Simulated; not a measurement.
# Sb2Ho, r2SCAN: a self-consistent calculation at fixed positions

Program: an electronic-structure code (development build), plane waves with its own PAW datasets. The cell is a known structure type with other elements put in, then strained and with its atoms displaced. It was generated, and needn't be a real material.

## Input

Lengths are in Å, energies in eV and positions fractional. Keys for the starting density, mixing and convergence are left out.

```yaml
crystal:
  lattice:
    - [4.18961, -0.01818, 0.005052]
    - [-2.110549, 3.658639, 0.007473]
    - [0.005871, 0.013418, 4.863052]
  atoms:
    - { symbol: Sb, position: [0.336518, 0.655733, 0.498434] }
    - { symbol: Sb, position: [0.671103, 0.32805, 0.497252] }
    - { symbol: Ho, position: [0.013929, 0.999007, 0.000979] }
kpoints:
  mp_grid: { grid: [5, 5, 4], shift: [0.5, 0.5, 0.5] }
magnetization:
  spin_polarized: false
scf:
  occupations: { method: fermi_dirac, width: 0.0676 }
  lower_state_search: standard
hamiltonian:
  pseudopotentials: { kind: paw }
  xc: r2scan
basis:
  ecutwfc: 500
```

## Result

- Free energy: -24323.1934 eV per cell, -8107.7311 eV per atom (its zero depends on the PAW datasets)
- Energy extrapolated to zero smearing: -24323.0744 eV per cell
- Valence electrons: 51
- k-points at the start of the run: 50
- Spin: not polarised

Electrons near each atom are the smooth valence density's integral over a sphere (radii in Å: Sb 1.40, Ho 1.40). The spheres may overlap, only waves up to 11 Å⁻¹ are summed, and the values aren't ionic charges.

| Atom | Electrons |
|---|---|
| Sb 1 | 13.75 |
| Sb 2 | 13.75 |
| Ho 3 | 18.90 |

Long-wave Fourier components of the smooth valence density, as its integral over the cell times exp(-iG·r), in electrons:

| h k l | d, Å | Re | Im |
|---|---|---|---|
| 0 0 1 | 4.863 | -6.62 | -0.43 |
| 0 1 0 | 3.649 | 4.63 | -0.45 |
| 1 -1 0 | 3.647 | 5.18 | -0.68 |
| 1 0 0 | 3.620 | 4.93 | -1.09 |
| 0 1 1 | 2.927 | 22.2 | 0.57 |
| 1 -1 -1 | 2.919 | 21.8 | -1.92 |
| 1 -1 1 | 2.917 | 21.6 | -1.85 |
| 0 1 -1 | 2.911 | 22.3 | 0.50 |
| 1 0 1 | 2.910 | 21.9 | -1.34 |
| 1 0 -1 | 2.897 | 21.7 | -1.40 |
| 0 0 2 | 2.432 | 26.1 | 0.25 |
| 1 -2 0 | 2.112 | 22.5 | -2.58 |
| 1 1 0 | 2.096 | 22.4 | -0.48 |
| 2 -1 0 | 2.095 | 22.2 | -3.04 |

This state isn't known to be the ground state.
